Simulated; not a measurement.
# Fe2SmAg3, r2SCAN: a self-consistent calculation at fixed positions

Program: an electronic-structure code (development build), plane waves with its own PAW datasets. The cell is a known structure type with other elements put in, at an estimated volume. It was generated, and needn't be a real material.

## Input

Lengths are in Å, energies in eV and positions fractional. Keys for the starting density, mixing and convergence are left out.

```yaml
crystal:
  lattice:
    - [2.68874964, 4.65704963, 0.0]
    - [-2.68874964, 4.65704963, 0.0]
    - [0.0, 0.0, 4.36867417]
  atoms:
    - { symbol: Fe, position: [0.3333, 0.3334, 0.0] }
    - { symbol: Fe, position: [0.6666, 0.6667, 0.0] }
    - { symbol: Sm, position: [0.0, 0.0, 0.0] }
    - { symbol: Ag, position: [0.5, 0.5, 0.5] }
    - { symbol: Ag, position: [0.5, 0.0, 0.5] }
    - { symbol: Ag, position: [0.0, 0.5, 0.5] }
kpoints:
  mp_grid: { grid: [4, 4, 4], shift: [0.0, 0.0, 0.0] }
magnetization:
  spin_polarized: true
scf:
  occupations: { method: fermi_dirac }
hamiltonian:
  pseudopotentials: { kind: paw }
  xc: r2scan
basis:
  ecutwfc: 500
```

## Result

- Free energy: -40040.4710 eV per cell, -6673.4118 eV per atom (its zero depends on the PAW datasets)
- Energy extrapolated to zero smearing: -40040.3638 eV per cell
- Valence electrons: 105
- k-points at the start of the run: 36 (the crystal's symmetry wasn't imposed)
- Spin: collinear
- Total spin moment of the cell: about 0.4 μB

Electrons near each atom are the smooth valence density's integral over a sphere (radii in Å: Fe 1.40, Sm 1.40, Ag 1.40). The spheres may overlap, only waves up to 11 Å⁻¹ are summed, and the values aren't ionic charges. The spin moments are the program's own, from other spheres that don't overlap.

| Atom | Electrons | Spin moment, μB |
|---|---|---|
| Fe 1 | 15.37 | -3.08 |
| Fe 2 | 15.37 | -3.10 |
| Sm 3 | 13.74 | 5.77 |
| Ag 4 | 18.35 | 0.02 |
| Ag 5 | 18.35 | 0.02 |
| Ag 6 | 18.35 | 0.02 |

Long-wave Fourier components of the smooth valence density, as its integral over the cell times exp(-iG·r), in electrons:

| h k l | d, Å | Re | Im |
|---|---|---|---|
| 0 1 0 | 4.657 | -17.7 | 0.00 |
| 1 0 0 | 4.657 | -17.7 | -0.01 |
| 1 1 0 | 4.657 | -17.7 | 0.00 |
| 0 0 1 | 4.369 | -7.98 | 0.00 |
| 0 1 1 | 3.186 | 10.6 | 0.00 |
| 0 1 -1 | 3.186 | 10.6 | 0.00 |
| 1 0 1 | 3.186 | 10.6 | -0.01 |
| 1 0 -1 | 3.186 | 10.6 | -0.01 |
| 1 1 1 | 3.186 | 10.7 | 0.00 |
| 1 1 -1 | 3.186 | 10.7 | 0.00 |
| 1 -1 0 | 2.689 | 17.4 | 0.01 |
| 1 2 0 | 2.689 | 17.4 | -0.01 |
| 2 1 0 | 2.689 | 17.4 | 0.01 |
| 0 2 0 | 2.329 | 27.1 | 0.02 |

This state isn't known to be the ground state. An open f shell has many self-consistent states, and a run often ends in a higher one.
